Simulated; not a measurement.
# RbAlF4, r2SCAN: a self-consistent calculation at fixed positions

Program: an electronic-structure code (development build), plane waves with its own PAW datasets. The cell is disordered. It was generated, and needn't be a real material.

## Input

Lengths are in Å, energies in eV and positions fractional. Keys for the starting density, mixing and convergence are left out.

```yaml
crystal:
  lattice:
    - [4.711948, 0.880138, -0.536109]
    - [0.265248, 4.107681, 0.737542]
    - [-0.368438, 0.521552, 4.69929]
  atoms:
    - { symbol: Rb, position: [0.679429, 0.222204, 0.847592] }
    - { symbol: Al, position: [0.274764, 0.110137, 0.308287] }
    - { symbol: F, position: [0.849736, 0.814064, 0.449354] }
    - { symbol: F, position: [0.094416, 0.418038, 0.556738] }
    - { symbol: F, position: [0.735343, 0.546235, 0.277446] }
    - { symbol: F, position: [0.384763, 0.751966, 0.079678] }
kpoints:
  mp_grid: { grid: [4, 5, 4], shift: [0.5, 0.0, 0.5] }
magnetization:
  spin_polarized: false
scf:
  occupations: { method: fermi_dirac, width: 0.0158 }
  lower_state_search: "off"
hamiltonian:
  pseudopotentials: { kind: paw }
  xc: r2scan
basis:
  ecutwfc: 500
```

## Result

- Free energy: -7049.6072 eV per cell, -1174.9345 eV per atom (its zero depends on the PAW datasets)
- Energy extrapolated to zero smearing: -7049.6066 eV per cell
- Valence electrons: 40
- k-points at the start of the run: 40
- Spin: not polarised

Electrons near each atom are the smooth valence density's integral over a sphere (radii in Å: Rb 1.40, Al 1.40, F 0.96). The spheres may overlap, only waves up to 11 Å⁻¹ are summed, and the values aren't ionic charges.

| Atom | Electrons |
|---|---|
| Rb 1 | 7.53 |
| Al 2 | 1.58 |
| F 3 | 6.71 |
| F 4 | 6.71 |
| F 5 | 6.72 |
| F 6 | 6.69 |

Long-wave Fourier components of the smooth valence density, as its integral over the cell times exp(-iG·r), in electrons:

| h k l | d, Å | Re | Im |
|---|---|---|---|
| 1 0 0 | 4.562 | 0.87 | 8.07 |
| 0 0 1 | 4.419 | -4.36 | -5.07 |
| 0 1 0 | 3.853 | -6.90 | 4.37 |
| 1 0 -1 | 3.648 | -15.1 | -4.62 |
| 0 1 1 | 3.533 | 14.7 | 3.09 |
| 1 1 0 | 3.466 | -2.53 | -2.16 |
| 1 1 1 | 2.885 | 4.87 | -4.92 |
| 1 0 1 | 2.847 | -8.56 | -1.54 |
| 1 -1 -1 | 2.709 | -3.98 | 5.71 |
| 1 -1 0 | 2.603 | -2.00 | 1.46 |
| 1 1 -1 | 2.593 | 18.8 | -6.58 |
| 0 1 -1 | 2.524 | -5.20 | -2.42 |
| 2 0 0 | 2.281 | -5.51 | 1.68 |
| 2 0 -1 | 2.264 | -5.68 | -0.96 |

This state isn't known to be the ground state.
